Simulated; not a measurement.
# Co2ScSn, HSE06: a self-consistent calculation at fixed positions

Program: an electronic-structure code (development build), plane waves with its own PAW datasets. The cell matches entry 1524743 of the Crystallography Open Database, at 1.047 times its volume per atom.

## Input

Lengths are in Å, energies in eV and positions fractional. Keys for the starting density, mixing and convergence are left out.

```yaml
crystal:
  lattice:
    - [0.0, 3.14134141, 3.14134141]
    - [3.14134141, 0.0, 3.14134141]
    - [3.14134141, 3.14134141, 0.0]
  atoms:
    - { symbol: Co, position: [0.25, 0.25, 0.25] }
    - { symbol: Co, position: [0.75, 0.75, 0.75] }
    - { symbol: Sc, position: [0.5, 0.5, 0.5] }
    - { symbol: Sn, position: [0.0, 0.0, 0.0] }
kpoints:
  mp_grid: { grid: [3, 3, 3], shift: [0, 0, 0] }
magnetization:
  spin_polarized: false
scf:
  occupations: { method: fermi_dirac }
hamiltonian:
  pseudopotentials: { kind: paw }
  xc: hse06
basis:
  ecutwfc: 420
```

## Result

The hybrid ran on the mesh above. Its free energy and density were then corrected to a 5×5×5 mesh, by adding the change that a PBE run showed between the two meshes.

- Free energy: -18412.8399 eV per cell, -4603.2100 eV per atom (its zero depends on the PAW datasets)
- Valence electrons: 59
- k-points at the start of the run: 4
- Spin: not polarised

Electrons near each atom are the smooth valence density's integral over a sphere (radii in Å: Co 1.39, Sc 1.40, Sn 1.40). The spheres may overlap, only waves up to 11 Å⁻¹ are summed, and the values aren't ionic charges.

| Atom | Electrons |
|---|---|
| Co 1 | 16.80 |
| Co 2 | 16.80 |
| Sc 3 | 9.66 |
| Sn 4 | 12.41 |

Long-wave Fourier components of the smooth valence density, as its integral over the cell times exp(-iG·r), in electrons:

| h k l | d, Å | Re | Im |
|---|---|---|---|
| 0 0 1 | 3.627 | 2.15 | 0.00 |
| 0 1 0 | 3.627 | 2.15 | 0.00 |
| 1 0 0 | 3.627 | 2.15 | 0.00 |
| 1 1 1 | 3.627 | 2.15 | 0.00 |
| 0 1 1 | 3.141 | -10.9 | 0.00 |
| 1 0 1 | 3.141 | -10.9 | 0.00 |
| 1 1 0 | 3.141 | -10.9 | 0.00 |
| 0 1 -1 | 2.221 | 31.4 | 0.00 |
| 1 0 -1 | 2.221 | 31.4 | 0.00 |
| 1 1 2 | 2.221 | 31.4 | 0.00 |
| 1 2 1 | 2.221 | 31.4 | 0.00 |
| 1 -1 0 | 2.221 | 31.4 | 0.00 |
| 2 1 1 | 2.221 | 31.4 | 0.00 |
| 0 1 2 | 1.894 | 1.11 | 0.00 |

This state isn't known to be the ground state.
